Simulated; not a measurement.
# Pd2Ti, r2SCAN0: a self-consistent calculation at fixed positions

Program: an electronic-structure code (development build), plane waves with its own PAW datasets. The cell is a known structure type with other elements put in, then strained and with its atoms displaced. It was generated, and needn't be a real material.

## Input

Lengths are in Å, energies in eV and positions fractional. Keys for the starting density, mixing and convergence are left out.

```yaml
crystal:
  lattice:
    - [-0.02866, 3.215549, 0.046714]
    - [3.30775, -0.02866, 0.062022]
    - [1.563838, 1.536424, -3.963579]
  atoms:
    - { symbol: Pd, position: [0.335453, 0.329877, 0.337526] }
    - { symbol: Pd, position: [0.681611, 0.67821, 0.658195] }
    - { symbol: Ti, position: [0.006167, 0.993957, 0.008909] }
kpoints:
  mp_grid: { grid: [4, 4, 3], shift: [0, 0, 0] }
magnetization:
  spin_polarized: false
scf:
  occupations: { method: fermi_dirac, width: 0.1435 }
hamiltonian:
  pseudopotentials: { kind: paw }
  xc: r2scan0
basis:
  ecutwfc: 500
```

## Result

The hybrid ran on the mesh above. Its free energy and density were then corrected to a 6×6×5 mesh, by adding the change that an r2SCAN run showed between the two meshes.

- Free energy: -16473.8729 eV per cell, -5491.2910 eV per atom (its zero depends on the PAW datasets)
- Valence electrons: 48
- k-points at the start of the run: 26
- Spin: not polarised

Electrons near each atom are the smooth valence density's integral over a sphere (radii in Å: Pd 1.40, Ti 1.40). The spheres may overlap, only waves up to 11 Å⁻¹ are summed, and the values aren't ionic charges.

| Atom | Electrons |
|---|---|
| Pd 1 | 17.71 |
| Pd 2 | 17.69 |
| Ti 3 | 10.95 |

Long-wave Fourier components of the smooth valence density, as its integral over the cell times exp(-iG·r), in electrons:

| h k l | d, Å | Re | Im |
|---|---|---|---|
| 0 0 1 | 4.014 | -6.19 | -0.69 |
| 0 1 0 | 3.098 | -3.65 | 0.56 |
| 0 1 1 | 3.017 | -4.73 | 0.01 |
| 1 0 0 | 3.014 | -3.71 | 0.31 |
| 1 0 1 | 2.954 | -4.53 | -0.21 |
| 1 -1 0 | 2.326 | 23.8 | -0.95 |
| 1 1 1 | 2.284 | 23.2 | -1.48 |
| 0 1 -1 | 2.120 | 21.0 | -0.15 |
| 1 0 -1 | 2.087 | 20.6 | -0.97 |
| 0 1 2 | 2.042 | 20.0 | -0.33 |
| 1 0 2 | 2.028 | 19.8 | -1.11 |
| 1 1 0 | 2.026 | -3.81 | 0.69 |
| 1 -1 1 | 2.017 | -3.34 | -0.52 |
| 1 -1 -1 | 2.008 | -3.09 | 0.23 |

This state isn't known to be the ground state.
